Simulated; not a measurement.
# C4B4Nd2, a composed functional: a self-consistent calculation at fixed positions

Program: an electronic-structure code (development build), plane waves with its own PAW datasets. The cell is a slab in vacuum. It was generated, and needn't be a real material.

## Input

Lengths are in Å, energies in eV and positions fractional. Keys for the starting density, mixing and convergence are left out.

```yaml
crystal:
  lattice:
    - [5.45598, 0.0, 0.0]
    - [-0.055121, -5.378145, 0.0]
    - [0.0, 0.0, 11.35604]
  atoms:
    - { symbol: C, position: [0.644325, 0.176342, 0.080344] }
    - { symbol: C, position: [0.138832, 0.324487, 0.072963] }
    - { symbol: C, position: [0.301975, 0.850341, 0.099055] }
    - { symbol: C, position: [0.839717, 0.654665, 0.077527] }
    - { symbol: B, position: [0.86526, 0.379859, 0.080468] }
    - { symbol: B, position: [0.355223, 0.149799, 0.076438] }
    - { symbol: B, position: [0.139187, 0.621932, 0.078869] }
    - { symbol: B, position: [0.645358, 0.86798, 0.092716] }
    - { symbol: Nd, position: [0.962128, 0.005428, 0.263728] }
    - { symbol: Nd, position: [0.487506, 0.505405, 0.252961] }
kpoints:
  mp_grid: { grid: [4, 4, 1], shift: [0.5, 0.5, 0.0] }
magnetization:
  spin_polarized: false
scf:
  occupations: { method: fermi_dirac }
  lower_state_search: "off"
hamiltonian:
  pseudopotentials: { kind: paw }
  xc: { exchange: rpbe, correlation: pbe }
basis:
  ecutwfc: 420
```

## Result

- Free energy: -16313.3091 eV per cell, -1631.3309 eV per atom (its zero depends on the PAW datasets)
- Energy extrapolated to zero smearing: -16312.6291 eV per cell
- Valence electrons: 56
- k-points at the start of the run: 8
- Spin: not polarised

Electrons near each atom are the smooth valence density's integral over a sphere (radii in Å: C 1.06, B 1.15, Nd 1.40). The spheres may overlap, only waves up to 11 Å⁻¹ are summed, and the values aren't ionic charges.

| Atom | Electrons |
|---|---|
| C 1 | 4.08 |
| C 2 | 4.27 |
| C 3 | 3.99 |
| C 4 | 4.21 |
| B 5 | 3.89 |
| B 6 | 3.62 |
| B 7 | 3.63 |
| B 8 | 3.22 |
| Nd 9 | 11.51 |
| Nd 10 | 11.52 |

Long-wave Fourier components of the smooth valence density, as its integral over the cell times exp(-iG·r), in electrons:

| h k l | d, Å | Re | Im |
|---|---|---|---|
| 0 0 1 | 11.356 | 22.2 | -39.3 |
| 0 0 2 | 5.678 | -9.81 | -18.0 |
| 1 0 0 | 5.456 | 0.75 | 1.39 |
| 0 1 0 | 5.378 | -0.37 | -0.68 |
| 1 0 1 | 4.918 | 1.73 | -0.24 |
| 1 0 -1 | 4.918 | -0.99 | -0.47 |
| 0 1 1 | 4.861 | -0.97 | -1.01 |
| 0 1 -1 | 4.861 | -1.34 | -0.69 |
| 1 0 2 | 3.934 | 0.75 | -0.58 |
| 1 0 -2 | 3.934 | 1.97 | -1.98 |
| 0 1 2 | 3.905 | -0.73 | -0.20 |
| 0 1 -2 | 3.905 | -0.74 | -2.27 |
| 1 -1 0 | 3.850 | 10.3 | 1.83 |
| 1 1 0 | 3.811 | 10.3 | 1.71 |

This state isn't known to be the ground state.
